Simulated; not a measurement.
# Ir8B8Cu8, a composed functional: a self-consistent calculation at fixed positions

Program: an electronic-structure code (development build), plane waves with its own PAW datasets. The cell is disordered. It was generated, and needn't be a real material.

## Input

Lengths are in Å, energies in eV and positions fractional. Keys for the starting density, mixing and convergence are left out.

```yaml
crystal:
  lattice:
    - [6.024397, -0.003018, -1.148509]
    - [-0.419288, 6.916206, -0.027409]
    - [0.199173, -0.666832, 7.641064]
  atoms:
    - { symbol: Ir, position: [0.935448, 0.988725, 0.803356] }
    - { symbol: Ir, position: [0.249692, 0.892912, 0.042048] }
    - { symbol: Ir, position: [0.581931, 0.37933, 0.187389] }
    - { symbol: Ir, position: [0.375172, 0.672235, 0.295606] }
    - { symbol: Ir, position: [0.656764, 0.091975, 0.54281] }
    - { symbol: Ir, position: [0.953436, 0.363358, 0.782287] }
    - { symbol: Ir, position: [0.100854, 0.436208, 0.491247] }
    - { symbol: Ir, position: [0.382039, 0.558837, 0.926945] }
    - { symbol: B, position: [0.548306, 0.702366, 0.718945] }
    - { symbol: B, position: [0.031225, 0.130469, 0.566604] }
    - { symbol: B, position: [0.55871, 0.976039, 0.790353] }
    - { symbol: B, position: [0.248851, 0.764401, 0.642581] }
    - { symbol: B, position: [0.700729, 0.855679, 0.328627] }
    - { symbol: B, position: [0.586504, 0.05867, 0.098793] }
    - { symbol: B, position: [0.065159, 0.686433, 0.809032] }
    - { symbol: B, position: [0.742075, 0.582708, 0.891854] }
    - { symbol: Cu, position: [0.837014, 0.845068, 0.078253] }
    - { symbol: Cu, position: [0.824765, 0.701644, 0.562555] }
    - { symbol: Cu, position: [0.325619, 0.208715, 0.774977] }
    - { symbol: Cu, position: [0.97296, 0.532715, 0.177595] }
    - { symbol: Cu, position: [0.068178, 0.873907, 0.383469] }
    - { symbol: Cu, position: [0.322791, 0.146122, 0.315261] }
    - { symbol: Cu, position: [0.523388, 0.434978, 0.525328] }
    - { symbol: Cu, position: [0.919481, 0.181414, 0.2342] }
kpoints:
  mp_grid: { grid: [3, 3, 3], shift: [0.0, 0.5, 0.0] }
magnetization:
  spin_polarized: false
scf:
  occupations: { method: fermi_dirac }
  lower_state_search: "off"
hamiltonian:
  pseudopotentials: { kind: paw }
  xc: { exchange: { slater: 0.51, rpw86: 0.49 }, correlation: pbesol }
basis:
  ecutwfc: 420
```

## Result

- Free energy: -148377.1779 eV per cell, -6182.3824 eV per atom (its zero depends on the PAW datasets)
- Energy extrapolated to zero smearing: -148376.8929 eV per cell
- Valence electrons: 312
- k-points at the start of the run: 14
- Spin: not polarised

Electrons near each atom are the smooth valence density's integral over a sphere (radii in Å: Ir 1.40, B 1.15, Cu 1.40). The spheres may overlap, only waves up to 11 Å⁻¹ are summed, and the values aren't ionic charges.

| Atom | Electrons |
|---|---|
| Ir 1 | 16.15 |
| Ir 2 | 16.03 |
| Ir 3 | 15.91 |
| Ir 4 | 15.95 |
| Ir 5 | 16.00 |
| Ir 6 | 16.03 |
| Ir 7 | 15.92 |
| Ir 8 | 15.99 |
| B 9 | 2.83 |
| B 10 | 2.75 |
| B 11 | 2.60 |
| B 12 | 2.48 |
| B 13 | 2.59 |
| B 14 | 2.57 |
| B 15 | 2.90 |
| B 16 | 2.68 |
| Cu 17 | 18.93 |
| Cu 18 | 18.84 |
| Cu 19 | 18.56 |
| Cu 20 | 18.60 |
| Cu 21 | 18.85 |
| Cu 22 | 18.71 |
| Cu 23 | 18.73 |
| Cu 24 | 18.71 |

Long-wave Fourier components of the smooth valence density, as its integral over the cell times exp(-iG·r), in electrons:

| h k l | d, Å | Re | Im |
|---|---|---|---|
| 0 0 1 | 7.532 | -18.5 | -28.7 |
| 0 1 0 | 6.880 | -5.79 | -5.29 |
| 1 0 0 | 6.036 | 27.0 | -4.40 |
| 0 1 -1 | 5.363 | -1.11 | 16.1 |
| 1 0 -1 | 5.149 | 11.0 | 0.05 |
| 0 1 1 | 4.837 | 19.2 | 12.5 |
| 1 -1 0 | 4.717 | 29.4 | -18.6 |
| 1 1 0 | 4.377 | 8.51 | 22.1 |
| 1 0 1 | 4.367 | 1.55 | -13.1 |
| 1 1 -1 | 4.135 | 17.1 | 8.77 |
| 1 -1 -1 | 4.110 | 7.85 | -5.54 |
| 1 -1 1 | 3.894 | -18.3 | 26.9 |
| 0 0 2 | 3.766 | -17.2 | -4.12 |
| 1 1 1 | 3.510 | 3.36 | -32.0 |

This state isn't known to be the ground state.
